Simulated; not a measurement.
# Bi2IO4Pr, r2SCAN: a self-consistent calculation at fixed positions

Program: an electronic-structure code (development build), plane waves with its own PAW datasets. The cell is a known structure type with other elements put in, at an estimated volume. It was generated, and needn't be a real material.

## Input

Lengths are in Å, energies in eV and positions fractional. Keys for the starting density, mixing and convergence are left out.

```yaml
crystal:
  lattice:
    - [3.97853874, 0.0, 0.0]
    - [0.0, 3.97853874, 0.0]
    - [0.0, 0.0, 9.80840649]
  atoms:
    - { symbol: Bi, position: [0.5, 0.5, 0.7428] }
    - { symbol: Bi, position: [0.5, 0.5, 0.2572] }
    - { symbol: I, position: [0.0, 0.0, 0.5] }
    - { symbol: O, position: [0.5, 0.0, 0.86] }
    - { symbol: O, position: [0.0, 0.5, 0.86] }
    - { symbol: O, position: [0.5, 0.0, 0.14] }
    - { symbol: O, position: [0.0, 0.5, 0.14] }
    - { symbol: Pr, position: [0.0, 0.0, 0.0] }
kpoints:
  mp_grid: { grid: [5, 5, 2], shift: [0.0, 0.0, 0.5] }
magnetization:
  spin_polarized: false
scf:
  occupations: { method: fermi_dirac }
  lower_state_search: standard
hamiltonian:
  pseudopotentials: { kind: paw }
  xc: r2scan
basis:
  ecutwfc: 500
```

## Result

- Free energy: -41577.4983 eV per cell, -5197.1873 eV per atom (its zero depends on the PAW datasets)
- Energy extrapolated to zero smearing: -41577.3051 eV per cell
- Valence electrons: 84
- k-points at the start of the run: 25 (the crystal's symmetry wasn't imposed)
- Spin: not polarised

Electrons near each atom are the smooth valence density's integral over a sphere (radii in Å: Bi 1.40, I 1.40, O 0.95, Pr 1.40). The spheres may overlap, only waves up to 11 Å⁻¹ are summed, and the values aren't ionic charges.

| Atom | Electrons |
|---|---|
| Bi 1 | 12.62 |
| Bi 2 | 12.62 |
| I 3 | 15.13 |
| O 4 | 5.70 |
| O 5 | 5.70 |
| O 6 | 5.70 |
| O 7 | 5.70 |
| Pr 8 | 10.42 |

Long-wave Fourier components of the smooth valence density, as its integral over the cell times exp(-iG·r), in electrons:

| h k l | d, Å | Re | Im |
|---|---|---|---|
| 0 0 1 | 9.808 | 9.44 | 0.00 |
| 0 0 2 | 4.904 | -3.67 | 0.00 |
| 0 1 0 | 3.978 | 0.33 | 0.00 |
| 1 0 0 | 3.978 | 0.33 | 0.00 |
| 0 1 1 | 3.687 | -3.69 | 0.00 |
| 0 1 -1 | 3.687 | -3.69 | 0.00 |
| 1 0 1 | 3.687 | -3.69 | 0.00 |
| 1 0 -1 | 3.687 | -3.69 | 0.00 |
| 0 0 3 | 3.269 | -19.0 | 0.00 |
| 0 1 2 | 3.090 | 32.3 | 0.00 |
| 0 1 -2 | 3.090 | 32.3 | 0.00 |
| 1 0 2 | 3.090 | 32.3 | 0.00 |
| 1 0 -2 | 3.090 | 32.3 | 0.00 |
| 1 1 0 | 2.813 | 11.8 | 0.00 |

This state isn't known to be the ground state.
